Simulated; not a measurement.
# Cu2Rh4S8, r2SCAN: a self-consistent calculation at fixed positions

Program: an electronic-structure code (development build), plane waves with its own PAW datasets. The cell is a known structure type with other elements put in, then strained and with its atoms displaced. It was generated, and needn't be a real material.

## Input

Lengths are in Å, energies in eV and positions fractional. Keys for the starting density, mixing and convergence are left out.

```yaml
crystal:
  lattice:
    - [-0.028063, 6.587784, 0.040816]
    - [6.73183, -0.028063, -0.228848]
    - [3.519001, 3.250054, -4.999109]
  atoms:
    - { symbol: Cu, position: [0.007155, 0.009571, 0.002546] }
    - { symbol: Cu, position: [0.761262, 0.263795, 0.479749] }
    - { symbol: Rh, position: [0.886256, 0.633995, 0.736518] }
    - { symbol: Rh, position: [0.38876, 0.619713, 0.256661] }
    - { symbol: Rh, position: [0.368996, 0.636207, 0.74085] }
    - { symbol: Rh, position: [0.362561, 0.120539, 0.272903] }
    - { symbol: S, position: [0.624308, 0.399218, 0.217145] }
    - { symbol: S, position: [0.137712, 0.40402, 0.711411] }
    - { symbol: S, position: [0.157888, 0.409514, 0.195375] }
    - { symbol: S, position: [0.120482, 0.860813, 0.741706] }
    - { symbol: S, position: [0.139901, 0.882162, 0.268544] }
    - { symbol: S, position: [0.614004, 0.351627, 0.782906] }
    - { symbol: S, position: [0.597954, 0.861497, 0.286758] }
    - { symbol: S, position: [0.612974, 0.851458, 0.79778] }
kpoints:
  mp_grid: { grid: [4, 4, 4], shift: [0.5, 0.0, 0.0] }
magnetization:
  spin_polarized: false
scf:
  occupations: { method: gaussian, width: 0.0193 }
  lower_state_search: "off"
hamiltonian:
  pseudopotentials: { kind: paw }
  xc: r2scan
basis:
  ecutwfc: 500
```

## Result

- Free energy: -46176.1975 eV per cell, -3298.2998 eV per atom (its zero depends on the PAW datasets)
- Energy extrapolated to zero smearing: -46176.1968 eV per cell
- Valence electrons: 154
- k-points at the start of the run: 32
- Spin: not polarised

Electrons near each atom are the smooth valence density's integral over a sphere (radii in Å: Cu 1.40, Rh 1.40, S 1.32). The spheres may overlap, only waves up to 11 Å⁻¹ are summed, and the values aren't ionic charges.

| Atom | Electrons |
|---|---|
| Cu 1 | 19.04 |
| Cu 2 | 19.04 |
| Rh 3 | 16.84 |
| Rh 4 | 16.94 |
| Rh 5 | 16.83 |
| Rh 6 | 16.87 |
| S 7 | 5.80 |
| S 8 | 5.78 |
| S 9 | 5.68 |
| S 10 | 5.76 |
| S 11 | 5.75 |
| S 12 | 5.46 |
| S 13 | 5.71 |
| S 14 | 5.61 |

Long-wave Fourier components of the smooth valence density, as its integral over the cell times exp(-iG·r), in electrons:

| h k l | d, Å | Re | Im |
|---|---|---|---|
| 0 1 1 | 5.725 | -6.62 | -5.36 |
| 1 0 0 | 5.496 | -3.23 | -7.24 |
| 1 0 1 | 5.436 | -2.05 | 7.73 |
| 0 1 0 | 5.373 | -5.53 | 5.76 |
| 0 0 1 | 4.896 | -2.72 | -2.25 |
| 1 -1 0 | 4.723 | 0.00 | -0.15 |
| 1 1 1 | 4.686 | -3.59 | -1.41 |
| 1 -1 -1 | 3.499 | 30.9 | 4.16 |
| 1 1 2 | 3.453 | 30.5 | -1.67 |
| 0 2 1 | 3.360 | 30.3 | -5.33 |
| 1 1 0 | 3.321 | 30.6 | -4.00 |
| 1 -1 1 | 3.308 | 30.4 | -0.47 |
| 2 0 1 | 3.294 | 30.2 | -4.96 |
| 0 1 2 | 3.018 | 32.2 | -25.3 |

This state isn't known to be the ground state.
